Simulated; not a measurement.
# CoGeCu2Se4, PBE: a self-consistent calculation at fixed positions

Program: an electronic-structure code (development build), plane waves with its own PAW datasets. The cell is a known structure type with other elements put in, then strained and with its atoms displaced. It was generated, and needn't be a real material.

## Input

Lengths are in Å, energies in eV and positions fractional. Keys for the starting density, mixing and convergence are left out.

```yaml
crystal:
  lattice:
    - [-0.103273, 5.461104, -0.023553]
    - [5.484652, -0.103273, 0.039219]
    - [2.652263, 2.701992, -5.333666]
  atoms:
    - { symbol: Co, position: [0.003609, 0.007648, 0.996452], spin: 3, spin_axis: [-0.92818, 0.23029, -0.29233] }
    - { symbol: Ge, position: [0.502793, 0.499183, 0.99751] }
    - { symbol: Cu, position: [0.747411, 0.258032, 0.494728], spin: 1, spin_axis: [-0.89885, 0.21561, -0.38154] }
    - { symbol: Cu, position: [0.262006, 0.754479, 0.503111], spin: 1, spin_axis: [-0.47598, -0.74436, -0.46837] }
    - { symbol: Se, position: [0.382727, 0.398771, 0.755129] }
    - { symbol: Se, position: [0.616476, 0.14547, 0.247222] }
    - { symbol: Se, position: [0.855809, 0.854891, 0.760133] }
    - { symbol: Se, position: [0.155309, 0.616526, 0.233765] }
kpoints:
  mp_grid: { grid: [4, 4, 4], shift: [0.0, 0.5, 0.5] }
magnetization:
  noncollinear: true
  spin_orbit: false
scf:
  occupations: { method: fermi_dirac }
hamiltonian:
  pseudopotentials: { kind: paw }
  xc: pbe
basis:
  ecutwfc: 420
```

## Result

- Free energy: -44548.0187 eV per cell, -5568.5023 eV per atom (its zero depends on the PAW datasets)
- Energy extrapolated to zero smearing: -44547.9651 eV per cell
- Valence electrons: 133
- k-points at the start of the run: 64
- Spin: spinor wavefunctions
- Total spin moment of the cell: about (-2.6, 0.6, -0.8) μB

Electrons near each atom are the smooth valence density's integral over a sphere (radii in Å: Co 1.39, Ge 1.40, Cu 1.40, Se 1.40). The spheres may overlap, only waves up to 11 Å⁻¹ are summed, and the values aren't ionic charges. The spin moments are the program's own, under a smooth weight round each atom that overlaps its neighbours', so an atom can show some of a neighbour's spin and they needn't add up to the total.

| Atom | Electrons | Spin moment (x, y, z), μB |
|---|---|---|
| Co 1 | 16.43 | -1.84, 0.44, -0.59 |
| Ge 2 | 13.72 | -0.03, 0.01, -0.01 |
| Cu 3 | 18.73 | -0.07, 0.02, -0.02 |
| Cu 4 | 18.76 | -0.07, 0.02, -0.02 |
| Se 5 | 15.36 | -0.07, 0.02, -0.02 |
| Se 6 | 15.31 | -0.07, 0.02, -0.02 |
| Se 7 | 15.31 | -0.07, 0.02, -0.02 |
| Se 8 | 15.30 | -0.06, 0.01, -0.02 |

Long-wave Fourier components of the smooth valence density, as its integral over the cell times exp(-iG·r), in electrons:

| h k l | d, Å | Re | Im |
|---|---|---|---|
| 0 0 1 | 5.341 | -4.26 | 0.33 |
| 0 1 0 | 4.905 | -1.68 | 0.24 |
| 1 0 1 | 4.877 | 2.74 | 0.20 |
| 0 1 1 | 4.849 | -2.45 | -0.29 |
| 1 0 0 | 4.844 | -2.57 | -0.70 |
| 1 -1 0 | 3.942 | -6.78 | 1.75 |
| 1 1 1 | 3.797 | -6.71 | 0.76 |
| 1 -1 1 | 3.197 | 52.0 | 46.0 |
| 1 -1 -1 | 3.148 | 52.6 | -44.2 |
| 1 1 0 | 3.100 | 53.8 | 40.7 |
| 1 1 2 | 3.089 | 50.6 | -45.6 |
| 0 1 -1 | 3.005 | 7.00 | 0.78 |
| 1 0 2 | 2.994 | 1.43 | -0.06 |
| 1 0 -1 | 2.971 | 7.10 | -1.42 |

This state isn't known to be the ground state.
